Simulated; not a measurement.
# Co5Ho, r2SCAN: a self-consistent calculation at fixed positions

Program: an electronic-structure code (development build), plane waves with its own PAW datasets. The cell matches entry 1525428 of the Crystallography Open Database, at 0.982 times its volume per atom.

## Input

Lengths are in Å, energies in eV and positions fractional. Keys for the starting density, mixing and convergence are left out.

```yaml
crystal:
  lattice:
    - [4.85164439, 0.0, 0.0]
    - [-2.4258222, 4.2016473, 0.0]
    - [0.0, 0.0, 3.98190687]
  atoms:
    - { symbol: Co, position: [0.5, 0.0, 0.5], spin: 3.0 }
    - { symbol: Co, position: [0.5, 0.5, 0.5], spin: -3.0 }
    - { symbol: Co, position: [0.0, 0.5, 0.5], spin: 3.0 }
    - { symbol: Ho, position: [0.0, 0.0, 0.0], spin: -4.0 }
    - { symbol: Co, position: [0.3333, 0.6667, 0.0], spin: 3.0 }
    - { symbol: Co, position: [0.6666, 0.3333, 0.0], spin: -3.0 }
kpoints:
  mp_grid: { grid: [4, 4, 5], shift: [0.0, 0.0, 0.0] }
magnetization:
  spin_polarized: true
scf:
  occupations: { method: tetrahedron }
hamiltonian:
  pseudopotentials: { kind: paw }
  xc: r2scan
basis:
  ecutwfc: 500
```

## Result

- Free energy: -36990.2964 eV per cell, -6165.0494 eV per atom (its zero depends on the PAW datasets)
- Valence electrons: 106
- k-points at the start of the run: 42 (the crystal's symmetry wasn't imposed)
- Spin: collinear
- Total spin moment of the cell: about 3.7 μB

Electrons near each atom are the smooth valence density's integral over a sphere (radii in Å: Co 1.39, Ho 1.40). The spheres may overlap, only waves up to 11 Å⁻¹ are summed, and the values aren't ionic charges. The spin moments are the program's own, from other spheres that don't overlap.

| Atom | Electrons | Spin moment, μB |
|---|---|---|
| Co 1 | 17.01 | 1.81 |
| Co 2 | 17.00 | 1.83 |
| Co 3 | 17.00 | 1.83 |
| Ho 4 | 18.92 | -4.22 |
| Co 5 | 16.98 | 1.77 |
| Co 6 | 16.98 | 1.77 |

Long-wave Fourier components of the smooth valence density, as its integral over the cell times exp(-iG·r), in electrons:

| h k l | d, Å | Re | Im |
|---|---|---|---|
| 0 1 0 | 4.202 | -12.6 | 0.00 |
| 1 -1 0 | 4.202 | -12.6 | 0.00 |
| 1 0 0 | 4.202 | -12.6 | 0.00 |
| 0 0 1 | 3.982 | 1.71 | 0.00 |
| 0 1 1 | 2.890 | 13.1 | 0.00 |
| 0 1 -1 | 2.890 | 13.1 | 0.00 |
| 1 -1 1 | 2.890 | 13.1 | 0.00 |
| 1 -1 -1 | 2.890 | 13.1 | 0.00 |
| 1 0 1 | 2.890 | 13.1 | 0.00 |
| 1 0 -1 | 2.890 | 13.1 | 0.00 |
| 1 -2 0 | 2.426 | 22.3 | 0.01 |
| 1 1 0 | 2.426 | 22.3 | 0.01 |
| 2 -1 0 | 2.426 | 22.4 | 0.01 |
| 0 2 0 | 2.101 | 29.6 | 0.00 |

This state isn't known to be the ground state. An open f shell has many self-consistent states, and a run often ends in a higher one.
